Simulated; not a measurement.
# F6Cr2K2, r2SCAN: a self-consistent calculation at fixed positions

Program: an electronic-structure code (development build), plane waves with its own PAW datasets. The cell is strained, with displaced atoms. It was generated, and needn't be a real material.

## Input

Lengths are in Å, energies in eV and positions fractional. Keys for the starting density, mixing and convergence are left out.

```yaml
crystal:
  lattice:
    - [-3.01276, 3.004877, 4.008671]
    - [3.060181, -3.022007, 4.057374]
    - [2.95319, 2.962437, -4.021596]
  atoms:
    - { symbol: F, position: [0.751219, 0.24765, 0.493987] }
    - { symbol: F, position: [0.2667, 0.768619, 0.525114] }
    - { symbol: Cr, position: [0.51624, 0.000938, 0.515189], spin: 3.0 }
    - { symbol: Cr, position: [0.014411, 0.500871, 0.503092], spin: 3.0 }
    - { symbol: K, position: [0.228911, 0.265437, 0.994287] }
    - { symbol: K, position: [0.755835, 0.743086, 0.007252] }
    - { symbol: F, position: [0.724073, 0.229807, 0.954129] }
    - { symbol: F, position: [0.222235, 0.285069, 0.495051] }
    - { symbol: F, position: [0.263567, 0.759099, 0.03164] }
    - { symbol: F, position: [0.757931, 0.724539, 0.487132] }
kpoints:
  mp_grid: { grid: [4, 4, 4], shift: [0.5, 0.5, 0.5] }
magnetization:
  spin_polarized: true
scf:
  occupations: { method: fermi_dirac, width: 0.0266 }
hamiltonian:
  pseudopotentials: { kind: paw }
  xc: r2scan
basis:
  ecutwfc: 500
```

## Result

- Free energy: -14719.9395 eV per cell, -1471.9940 eV per atom (its zero depends on the PAW datasets)
- Energy extrapolated to zero smearing: -14719.9395 eV per cell
- Valence electrons: 88
- k-points at the start of the run: 32
- Spin: collinear
- Total spin moment of the cell: about 8.0 μB

Electrons near each atom are the smooth valence density's integral over a sphere (radii in Å: F 0.96, Cr 1.40, K 1.40). The spheres may overlap, only waves up to 11 Å⁻¹ are summed, and the values aren't ionic charges. The spin moments are the program's own, from other spheres that don't overlap.

| Atom | Electrons | Spin moment, μB |
|---|---|---|
| F 1 | 6.76 | 0.02 |
| F 2 | 6.78 | 0.03 |
| Cr 3 | 13.64 | 2.95 |
| Cr 4 | 13.67 | 2.90 |
| K 5 | 7.82 | 0.00 |
| K 6 | 7.81 | 0.00 |
| F 7 | 6.79 | 0.04 |
| F 8 | 6.79 | 0.04 |
| F 9 | 6.75 | 0.04 |
| F 10 | 6.74 | 0.04 |

Long-wave Fourier components of the smooth valence density, as its integral over the cell times exp(-iG·r), in electrons:

| h k l | d, Å | Re | Im |
|---|---|---|---|
| 0 1 0 | 4.848 | -1.37 | 0.11 |
| 0 1 -1 | 4.806 | -0.89 | -0.98 |
| 1 0 -1 | 4.793 | -0.23 | 0.71 |
| 1 0 0 | 4.787 | 0.37 | 0.25 |
| 1 -1 0 | 4.278 | -22.6 | 4.09 |
| 0 0 1 | 4.194 | -22.1 | 1.79 |
| 1 1 -1 | 4.033 | 21.7 | -0.64 |
| 1 -1 -1 | 3.006 | 18.4 | 0.84 |
| 1 -1 1 | 2.983 | 18.1 | -4.87 |
| 0 2 -1 | 2.951 | -18.1 | -2.31 |
| 2 0 -1 | 2.918 | -17.5 | 1.30 |
| 1 1 0 | 2.914 | -17.7 | 0.95 |
| 1 1 -2 | 2.899 | -17.6 | 0.30 |
| 1 -2 0 | 2.575 | -8.01 | -0.74 |

This state isn't known to be the ground state.
